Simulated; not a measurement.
# Ga6Os2C8, PBE: a self-consistent calculation at fixed positions

Program: an electronic-structure code (development build), plane waves with its own PAW datasets. The cell is a known structure type with other elements put in, at an estimated volume. It was generated, and needn't be a real material.

## Input

Lengths are in Å, energies in eV and positions fractional. Keys for the starting density, mixing and convergence are left out.

```yaml
crystal:
  lattice:
    - [0.0, 4.422255, 0.0]
    - [6.307155, -2.211127, 0.0]
    - [1.705037, 0.0, -6.333251]
  atoms:
    - { symbol: Ga, position: [0.5, 0.0, 0.0] }
    - { symbol: Ga, position: [0.5, 0.0, 0.5] }
    - { symbol: Ga, position: [0.18996, 0.37992, 0.9041] }
    - { symbol: Ga, position: [0.81004, 0.62008, 0.0959] }
    - { symbol: Ga, position: [0.19208, 0.38416, 0.4024] }
    - { symbol: Ga, position: [0.80792, 0.61584, 0.5976] }
    - { symbol: Os, position: [0.99968, 0.99936, 0.7379] }
    - { symbol: Os, position: [0.00032, 0.00064, 0.2621] }
    - { symbol: C, position: [0.7906, 0.2568, 0.685] }
    - { symbol: C, position: [0.5338, 0.7432, 0.315] }
    - { symbol: C, position: [0.2094, 0.7432, 0.315] }
    - { symbol: C, position: [0.4662, 0.2568, 0.685] }
    - { symbol: C, position: [0.5326, 0.7414, 0.814] }
    - { symbol: C, position: [0.7912, 0.2586, 0.186] }
    - { symbol: C, position: [0.4674, 0.2586, 0.186] }
    - { symbol: C, position: [0.2088, 0.7414, 0.814] }
kpoints:
  mp_grid: { grid: [4, 3, 3], shift: [0.0, 0.5, 0.0] }
magnetization:
  spin_polarized: false
scf:
  occupations: { method: gaussian, width: 0.174 }
  lower_state_search: "off"
hamiltonian:
  pseudopotentials: { kind: paw }
  xc: pbe
basis:
  ecutwfc: 420
```

## Result

- Free energy: -47457.1497 eV per cell, -2966.0719 eV per atom (its zero depends on the PAW datasets)
- Energy extrapolated to zero smearing: -47457.0937 eV per cell
- Valence electrons: 142
- k-points at the start of the run: 19
- Spin: not polarised

Electrons near each atom are the smooth valence density's integral over a sphere (radii in Å: Ga 1.40, Os 1.40, C 1.06). The spheres may overlap, only waves up to 11 Å⁻¹ are summed, and the values aren't ionic charges.

| Atom | Electrons |
|---|---|
| Ga 1 | 12.18 |
| Ga 2 | 12.29 |
| Ga 3 | 12.10 |
| Ga 4 | 12.10 |
| Ga 5 | 12.11 |
| Ga 6 | 12.11 |
| Os 7 | 15.15 |
| Os 8 | 15.15 |
| C 9 | 4.12 |
| C 10 | 4.12 |
| C 11 | 4.12 |
| C 12 | 4.12 |
| C 13 | 4.13 |
| C 14 | 4.13 |
| C 15 | 4.13 |
| C 16 | 4.13 |

Long-wave Fourier components of the smooth valence density, as its integral over the cell times exp(-iG·r), in electrons:

| h k l | d, Å | Re | Im |
|---|---|---|---|
| 0 0 1 | 6.333 | -2.05 | 0.00 |
| 0 1 0 | 6.090 | 15.1 | 0.00 |
| 0 1 1 | 5.102 | -1.83 | 0.00 |
| 1 0 0 | 4.157 | 9.13 | 0.00 |
| 1 -1 0 | 4.157 | 9.13 | 0.00 |
| 0 1 -1 | 3.911 | -1.59 | 0.00 |
| 1 0 1 | 3.626 | -1.58 | 0.00 |
| 1 -1 -1 | 3.626 | -1.58 | 0.00 |
| 1 0 -1 | 3.342 | -1.08 | 0.00 |
| 1 -1 1 | 3.342 | -1.08 | 0.00 |
| 0 0 2 | 3.167 | -0.98 | 0.00 |
| 0 1 2 | 3.167 | 0.09 | 0.00 |
| 0 2 1 | 3.074 | -2.01 | 0.00 |
| 0 2 0 | 3.045 | 21.2 | 0.00 |

This state isn't known to be the ground state.
